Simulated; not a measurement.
# KCrF6Cs2, r2SCAN +U: a self-consistent calculation at fixed positions

Program: an electronic-structure code (development build), plane waves with its own PAW datasets. The cell matches entry 1532263 of the Crystallography Open Database, at 1.016 times its volume per atom.

## Input

Lengths are in Å, energies in eV and positions fractional. Keys for the starting density, mixing and convergence are left out.

```yaml
crystal:
  lattice:
    - [0.0, 4.52538342, 4.52538342]
    - [4.52538342, 0.0, 4.52538342]
    - [4.52538342, 4.52538342, 0.0]
  atoms:
    - { symbol: K, position: [0.5, 0.5, 0.5] }
    - { symbol: Cr, position: [0.0, 0.0, 0.0], spin: 3.0 }
    - { symbol: F, position: [0.785, 0.215, 0.215] }
    - { symbol: F, position: [0.215, 0.785, 0.215] }
    - { symbol: F, position: [0.215, 0.785, 0.785] }
    - { symbol: F, position: [0.785, 0.215, 0.785] }
    - { symbol: F, position: [0.215, 0.215, 0.785] }
    - { symbol: F, position: [0.785, 0.785, 0.215] }
    - { symbol: Cs, position: [0.25, 0.25, 0.25] }
    - { symbol: Cs, position: [0.75, 0.75, 0.75] }
kpoints:
  mp_grid: { grid: [4, 4, 4], shift: [0.0, 0.0, 0.0] }
magnetization:
  spin_polarized: true
scf:
  occupations: { method: gaussian, width: 0.0689 }
  lower_state_search: "off"
hamiltonian:
  pseudopotentials: { kind: paw }
  xc: r2scan
  hubbard:
    projectors: all-electron-ortho-atomic
    sites: [{ species: Cr, l: d, u_eff: 6.98 }]
basis:
  ecutwfc: 500
```

## Result

- Free energy: -21166.6325 eV per cell, -2116.6633 eV per atom (its zero depends on the PAW datasets)
- Energy extrapolated to zero smearing: -21166.6325 eV per cell
- Valence electrons: 83
- k-points at the start of the run: 8
- Spin: collinear
- Total spin moment of the cell: about 3.0 μB

Electrons near each atom are the smooth valence density's integral over a sphere (radii in Å: K 1.40, Cr 1.40, F 0.96, Cs 1.40). The spheres may overlap, only waves up to 11 Å⁻¹ are summed, and the values aren't ionic charges. The spin moments are the program's own, from other spheres that don't overlap.

| Atom | Electrons | Spin moment, μB |
|---|---|---|
| K 1 | 7.88 | 0.00 |
| Cr 2 | 13.84 | 2.49 |
| F 3 | 6.76 | 0.00 |
| F 4 | 6.76 | 0.00 |
| F 5 | 6.76 | 0.00 |
| F 6 | 6.76 | 0.00 |
| F 7 | 6.76 | 0.00 |
| F 8 | 6.76 | 0.00 |
| Cs 9 | 6.69 | 0.00 |
| Cs 10 | 6.69 | 0.00 |

Eigenvalues of the Hubbard occupation matrices (spin up; spin down):

- Cr 2 3d: 0.22 0.22 0.98 0.98 0.98; 0.06 0.06 0.06 0.17 0.17

Long-wave Fourier components of the smooth valence density, as its integral over the cell times exp(-iG·r), in electrons:

| h k l | d, Å | Re | Im |
|---|---|---|---|
| 0 0 1 | 5.226 | 13.2 | 0.00 |
| 0 1 0 | 5.226 | 13.2 | 0.00 |
| 1 0 0 | 5.226 | 13.2 | 0.00 |
| 1 1 1 | 5.226 | 13.2 | 0.00 |
| 0 1 1 | 4.525 | 21.2 | 0.00 |
| 1 0 1 | 4.525 | 21.2 | 0.00 |
| 1 1 0 | 4.525 | 21.2 | 0.00 |
| 0 1 -1 | 3.200 | 12.2 | 0.00 |
| 1 0 -1 | 3.200 | 12.2 | 0.00 |
| 1 1 2 | 3.200 | 12.2 | 0.00 |
| 1 2 1 | 3.200 | 12.2 | 0.00 |
| 1 -1 0 | 3.200 | 12.2 | 0.00 |
| 2 1 1 | 3.200 | 12.2 | 0.00 |
| 0 1 2 | 2.729 | 2.07 | 0.00 |

This state isn't known to be the ground state.
